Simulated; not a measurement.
# GeCs2F6, a composed functional: a self-consistent calculation at fixed positions

Program: an electronic-structure code (development build), plane waves with its own PAW datasets. The cell is strained, with displaced atoms. It was generated, and needn't be a real material.

## Input

Lengths are in Å, energies in eV and positions fractional. Keys for the starting density, mixing and convergence are left out.

```yaml
crystal:
  lattice:
    - [-0.075249, 4.448399, 4.447476]
    - [4.485383, -0.201616, 4.573844]
    - [4.491768, 4.581152, -0.208002]
  atoms:
    - { symbol: Ge, position: [0.007556, 0.989581, 0.033223] }
    - { symbol: Cs, position: [0.238801, 0.239181, 0.238559] }
    - { symbol: Cs, position: [0.748129, 0.751244, 0.754555] }
    - { symbol: F, position: [0.783837, 0.221616, 0.208025] }
    - { symbol: F, position: [0.188617, 0.788439, 0.239642] }
    - { symbol: F, position: [0.164045, 0.806236, 0.812638] }
    - { symbol: F, position: [0.802891, 0.214088, 0.79407] }
    - { symbol: F, position: [0.180055, 0.194541, 0.812088] }
    - { symbol: F, position: [0.78887, 0.780346, 0.220124] }
kpoints:
  mp_grid: { grid: [4, 4, 4], shift: [0.0, 0.0, 0.0] }
magnetization:
  spin_polarized: false
scf:
  occupations: { method: fermi_dirac }
  lower_state_search: "off"
hamiltonian:
  pseudopotentials: { kind: paw }
  xc: { exchange: pbe, correlation: vwn5 }
basis:
  ecutwfc: 420
```

## Result

- Free energy: -20714.6691 eV per cell, -2301.6299 eV per atom (its zero depends on the PAW datasets)
- Energy extrapolated to zero smearing: -20714.6691 eV per cell
- Valence electrons: 74
- k-points at the start of the run: 36
- Spin: not polarised

Electrons near each atom are the smooth valence density's integral over a sphere (radii in Å: Ge 1.40, Cs 1.40, F 0.96). The spheres may overlap, only waves up to 11 Å⁻¹ are summed, and the values aren't ionic charges.

| Atom | Electrons |
|---|---|
| Ge 1 | 14.37 |
| Cs 2 | 6.70 |
| Cs 3 | 6.69 |
| F 4 | 6.71 |
| F 5 | 6.74 |
| F 6 | 6.73 |
| F 7 | 6.69 |
| F 8 | 6.76 |
| F 9 | 6.69 |

Long-wave Fourier components of the smooth valence density, as its integral over the cell times exp(-iG·r), in electrons:

| h k l | d, Å | Re | Im |
|---|---|---|---|
| 0 0 1 | 5.423 | 22.4 | -3.22 |
| 0 1 0 | 5.413 | 22.2 | 0.67 |
| 1 0 0 | 5.223 | 25.7 | 0.95 |
| 1 1 1 | 5.108 | 20.7 | -2.13 |
| 1 0 1 | 4.606 | 14.6 | -1.40 |
| 1 1 0 | 4.605 | 15.6 | -1.20 |
| 0 1 1 | 4.525 | 15.5 | -2.26 |
| 0 1 -1 | 3.382 | 8.23 | -0.35 |
| 1 0 -1 | 3.258 | 10.3 | -0.62 |
| 1 -1 0 | 3.254 | 9.75 | -3.41 |
| 1 1 2 | 3.202 | 7.29 | -0.80 |
| 1 2 1 | 3.198 | 8.23 | -2.14 |
| 2 1 1 | 3.144 | 9.11 | -0.41 |
| 1 1 -1 | 2.840 | 5.91 | 0.41 |

This state isn't known to be the ground state.
